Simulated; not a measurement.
# O2Rb2Hg, r2SCAN: a self-consistent calculation at fixed positions

Program: an electronic-structure code (development build), plane waves with its own PAW datasets. The cell matches entry 1537429 of the Crystallography Open Database, at 0.990 times its volume per atom.

## Input

Lengths are in Å, energies in eV and positions fractional. Keys for the starting density, mixing and convergence are left out.

```yaml
crystal:
  lattice:
    - [0.0, 4.115619, 0.0]
    - [4.115619, 0.0, 0.0]
    - [2.05781, 2.05781, -7.070295]
  atoms:
    - { symbol: O, position: [0.138, 0.138, 0.724] }
    - { symbol: O, position: [0.862, 0.862, 0.276] }
    - { symbol: Rb, position: [0.338, 0.338, 0.324] }
    - { symbol: Rb, position: [0.662, 0.662, 0.676] }
    - { symbol: Hg, position: [0.0, 0.0, 0.0] }
kpoints:
  mp_grid: { grid: [5, 5, 3], shift: [0.5, 0.5, 0.0] }
magnetization:
  spin_polarized: false
scf:
  occupations: { method: gaussian, width: 0.1201 }
  lower_state_search: "off"
hamiltonian:
  pseudopotentials: { kind: paw }
  xc: r2scan
basis:
  ecutwfc: 500
```

## Result

- Free energy: -21521.5345 eV per cell, -4304.3069 eV per atom (its zero depends on the PAW datasets)
- Energy extrapolated to zero smearing: -21521.5345 eV per cell
- Valence electrons: 50
- k-points at the start of the run: 24
- Spin: not polarised

Electrons near each atom are the smooth valence density's integral over a sphere (radii in Å: O 0.95, Rb 1.40, Hg 1.40). The spheres may overlap, only waves up to 11 Å⁻¹ are summed, and the values aren't ionic charges.

| Atom | Electrons |
|---|---|
| O 1 | 5.62 |
| O 2 | 5.62 |
| Rb 3 | 7.49 |
| Rb 4 | 7.49 |
| Hg 5 | 18.94 |

Long-wave Fourier components of the smooth valence density, as its integral over the cell times exp(-iG·r), in electrons:

| h k l | d, Å | Re | Im |
|---|---|---|---|
| 0 0 1 | 7.070 | 9.35 | 0.00 |
| 0 1 0 | 3.952 | 16.0 | 0.00 |
| 1 0 0 | 3.952 | 16.0 | 0.00 |
| 0 1 1 | 3.952 | 16.0 | 0.00 |
| 1 0 1 | 3.952 | 16.0 | 0.00 |
| 0 0 2 | 3.535 | -1.76 | 0.00 |
| 0 1 -1 | 3.100 | 13.5 | 0.00 |
| 1 0 -1 | 3.100 | 13.5 | 0.00 |
| 0 1 2 | 3.100 | 13.5 | 0.00 |
| 1 0 2 | 3.100 | 13.5 | 0.00 |
| 1 1 1 | 2.910 | 29.0 | 0.00 |
| 1 -1 0 | 2.910 | 29.0 | 0.00 |
| 1 1 0 | 2.691 | 6.67 | 0.00 |
| 1 1 2 | 2.691 | 6.67 | 0.00 |

This state isn't known to be the ground state.
